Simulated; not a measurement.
# Zn4Au2Cu2, PBE: a self-consistent calculation at fixed positions

Program: an electronic-structure code (development build), plane waves with its own PAW datasets. The cell is strained, with displaced atoms. It was generated, and needn't be a real material.

## Input

Lengths are in Å, energies in eV and positions fractional. Keys for the starting density, mixing and convergence are left out.

```yaml
crystal:
  lattice:
    - [-3.120661, 0.04791, 2.99999]
    - [3.158088, -0.016233, 3.037417]
    - [-0.064143, 5.897892, 0.031678]
  atoms:
    - { symbol: Zn, position: [0.031951, 0.460242, 0.250108] }
    - { symbol: Zn, position: [0.476138, 0.009235, 0.784436] }
    - { symbol: Zn, position: [0.021027, 0.49215, 0.730711] }
    - { symbol: Zn, position: [0.51005, 0.974349, 0.248223] }
    - { symbol: Au, position: [0.964674, 0.965499, 0.992691] }
    - { symbol: Au, position: [0.45841, 0.471352, 0.471483] }
    - { symbol: Cu, position: [0.997402, 0.96728, 0.488316] }
    - { symbol: Cu, position: [0.492794, 0.489609, 0.024491] }
kpoints:
  mp_grid: { grid: [4, 4, 3], shift: [0.5, 0.0, 0.0] }
magnetization:
  spin_polarized: false
scf:
  occupations: { method: fermi_dirac }
  lower_state_search: "off"
hamiltonian:
  pseudopotentials: { kind: paw }
  xc: pbe
basis:
  ecutwfc: 420
```

## Result

- Free energy: -52825.0487 eV per cell, -6603.1311 eV per atom (its zero depends on the PAW datasets)
- Energy extrapolated to zero smearing: -52825.0109 eV per cell
- Valence electrons: 124
- k-points at the start of the run: 24
- Spin: not polarised

Electrons near each atom are the smooth valence density's integral over a sphere (radii in Å: Zn 1.40, Au 1.40, Cu 1.40). The spheres may overlap, only waves up to 11 Å⁻¹ are summed, and the values aren't ionic charges.

| Atom | Electrons |
|---|---|
| Zn 1 | 11.74 |
| Zn 2 | 11.48 |
| Zn 3 | 11.47 |
| Zn 4 | 11.69 |
| Au 5 | 18.13 |
| Au 6 | 18.15 |
| Cu 7 | 18.56 |
| Cu 8 | 18.68 |

Long-wave Fourier components of the smooth valence density, as its integral over the cell times exp(-iG·r), in electrons:

| h k l | d, Å | Re | Im |
|---|---|---|---|
| 0 0 1 | 5.897 | 1.21 | -6.51 |
| 0 1 0 | 4.378 | -0.24 | 0.92 |
| 1 0 0 | 4.325 | 0.00 | -5.19 |
| 0 1 -1 | 3.527 | -1.27 | -2.90 |
| 1 0 1 | 3.525 | -8.05 | 9.67 |
| 0 1 1 | 3.504 | -1.93 | 4.82 |
| 1 0 -1 | 3.451 | -9.03 | 0.72 |
| 1 -1 0 | 3.139 | 20.6 | 3.46 |
| 1 1 0 | 3.018 | 16.3 | 13.6 |
| 0 0 2 | 2.948 | 17.9 | 4.17 |
| 1 -1 1 | 2.795 | 4.96 | -4.06 |
| 1 -1 -1 | 2.747 | -5.90 | 6.05 |
| 1 1 1 | 2.699 | -0.58 | -5.85 |
| 1 1 -1 | 2.675 | -0.49 | 2.35 |

This state isn't known to be the ground state.
